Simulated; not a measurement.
# Ni5Zr, PBE: a self-consistent calculation at fixed positions

Program: an electronic-structure code (development build), plane waves with its own PAW datasets. The cell is a known structure type with other elements put in, then strained and with its atoms displaced. It was generated, and needn't be a real material.

## Input

Lengths are in Å, energies in eV and positions fractional. Keys for the starting density, mixing and convergence are left out.

```yaml
crystal:
  lattice:
    - [0.046058, 3.468199, 3.553433]
    - [3.298652, 0.114109, 3.485382]
    - [3.321665, 3.423162, 0.091095]
  atoms:
    - { symbol: Ni, position: [0.220962, 0.265922, 0.265539] }
    - { symbol: Zr, position: [0.983746, 0.9969, 0.018738] }
    - { symbol: Ni, position: [0.608696, 0.635692, 0.617936] }
    - { symbol: Ni, position: [0.120786, 0.655251, 0.596106] }
    - { symbol: Ni, position: [0.623101, 0.638927, 0.133896] }
    - { symbol: Ni, position: [0.61213, 0.135853, 0.62199] }
kpoints:
  mp_grid: { grid: [5, 5, 5], shift: [0.5, 0.5, 0.5] }
magnetization:
  spin_polarized: false
scf:
  occupations: { method: fermi_dirac }
  lower_state_search: "off"
hamiltonian:
  pseudopotentials: { kind: paw }
  xc: pbe
basis:
  ecutwfc: 420
```

## Result

- Free energy: -33384.2654 eV per cell, -5564.0442 eV per atom (its zero depends on the PAW datasets)
- Energy extrapolated to zero smearing: -33384.1400 eV per cell
- Valence electrons: 102
- k-points at the start of the run: 63
- Spin: not polarised

Electrons near each atom are the smooth valence density's integral over a sphere (radii in Å: Ni 1.38, Zr 1.40). The spheres may overlap, only waves up to 11 Å⁻¹ are summed, and the values aren't ionic charges.

| Atom | Electrons |
|---|---|
| Ni 1 | 17.46 |
| Zr 2 | 10.04 |
| Ni 3 | 17.94 |
| Ni 4 | 17.96 |
| Ni 5 | 17.99 |
| Ni 6 | 17.94 |

Long-wave Fourier components of the smooth valence density, as its integral over the cell times exp(-iG·r), in electrons:

| h k l | d, Å | Re | Im |
|---|---|---|---|
| 1 1 1 | 3.998 | -15.2 | -4.47 |
| 1 0 0 | 3.925 | -12.7 | 5.41 |
| 0 0 1 | 3.863 | -18.3 | 2.02 |
| 0 1 0 | 3.826 | -12.1 | 9.14 |
| 1 1 0 | 3.471 | -6.04 | -0.49 |
| 1 0 1 | 3.385 | -6.43 | -1.43 |
| 0 1 1 | 3.287 | -5.18 | 2.00 |
| 2 1 1 | 2.482 | 16.7 | -0.33 |
| 1 2 1 | 2.394 | 15.7 | -5.64 |
| 1 1 2 | 2.383 | 16.1 | 1.88 |
| 1 0 -1 | 2.379 | 15.7 | 6.68 |
| 0 1 -1 | 2.369 | 15.2 | -3.68 |
| 1 -1 0 | 2.334 | 15.6 | 2.50 |
| 2 2 1 | 2.112 | 21.4 | -24.3 |

This state isn't known to be the ground state.
